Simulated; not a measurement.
# V2Cs2Ag6, a composed functional: a self-consistent calculation at fixed positions

Program: an electronic-structure code (development build), plane waves with its own PAW datasets. The cell is a known structure type with other elements put in, at an estimated volume. It was generated, and needn't be a real material.

## Input

Lengths are in Å, energies in eV and positions fractional. Keys for the starting density, mixing and convergence are left out.

```yaml
crystal:
  lattice:
    - [3.428739, 5.938748, 0.0]
    - [-3.428739, 5.938748, 0.0]
    - [0.0, 0.0, 5.725134]
  atoms:
    - { symbol: V, position: [0.0, 0.0, 0.0] }
    - { symbol: V, position: [0.0, 0.0, 0.5] }
    - { symbol: Cs, position: [0.3333, 0.3334, 0.75] }
    - { symbol: Cs, position: [0.6666, 0.6667, 0.25] }
    - { symbol: Ag, position: [0.16, 0.16, 0.25] }
    - { symbol: Ag, position: [0.84, 0.32, 0.75] }
    - { symbol: Ag, position: [0.68, 0.16, 0.25] }
    - { symbol: Ag, position: [0.84, 0.84, 0.75] }
    - { symbol: Ag, position: [0.16, 0.68, 0.25] }
    - { symbol: Ag, position: [0.32, 0.84, 0.75] }
kpoints:
  mp_grid: { grid: [3, 3, 3], shift: [0.0, 0.0, 0.0] }
magnetization:
  spin_polarized: false
scf:
  occupations: { method: methfessel_paxton, width: 0.0246 }
  lower_state_search: "off"
hamiltonian:
  pseudopotentials: { kind: paw }
  xc: { exchange: { pbe: 0.76, rpbe: 0.24 }, correlation: lda }
basis:
  ecutwfc: 420
```

## Result

- Free energy: -63212.1242 eV per cell, -6321.2124 eV per atom (its zero depends on the PAW datasets)
- Energy extrapolated to zero smearing: -63212.1239 eV per cell
- Valence electrons: 158
- k-points at the start of the run: 8
- Spin: not polarised

Electrons near each atom are the smooth valence density's integral over a sphere (radii in Å: V 1.40, Cs 1.40, Ag 1.40). The spheres may overlap, only waves up to 11 Å⁻¹ are summed, and the values aren't ionic charges.

| Atom | Electrons |
|---|---|
| V 1 | 12.80 |
| V 2 | 12.80 |
| Cs 3 | 6.77 |
| Cs 4 | 6.77 |
| Ag 5 | 18.27 |
| Ag 6 | 18.27 |
| Ag 7 | 18.27 |
| Ag 8 | 18.27 |
| Ag 9 | 18.27 |
| Ag 10 | 18.27 |

Long-wave Fourier components of the smooth valence density, as its integral over the cell times exp(-iG·r), in electrons:

| h k l | d, Å | Re | Im |
|---|---|---|---|
| 1 0 0 | 5.939 | 38.3 | 0.00 |
| 0 1 0 | 5.939 | 38.3 | 0.00 |
| 1 1 0 | 5.939 | 38.3 | 0.00 |
| 0 1 1 | 4.122 | -15.2 | 0.00 |
| 0 1 -1 | 4.122 | 15.2 | 0.00 |
| 1 0 1 | 4.122 | -15.2 | 0.00 |
| 1 0 -1 | 4.122 | 15.2 | 0.00 |
| 1 1 1 | 4.122 | 15.2 | 0.00 |
| 1 1 -1 | 4.122 | -15.2 | 0.00 |
| 1 -1 0 | 3.429 | -1.39 | 0.00 |
| 2 1 0 | 3.429 | -1.39 | 0.00 |
| 1 2 0 | 3.429 | -1.39 | 0.00 |
| 2 0 0 | 2.969 | -23.7 | 0.00 |
| 0 2 0 | 2.969 | -23.7 | 0.00 |

This state isn't known to be the ground state.
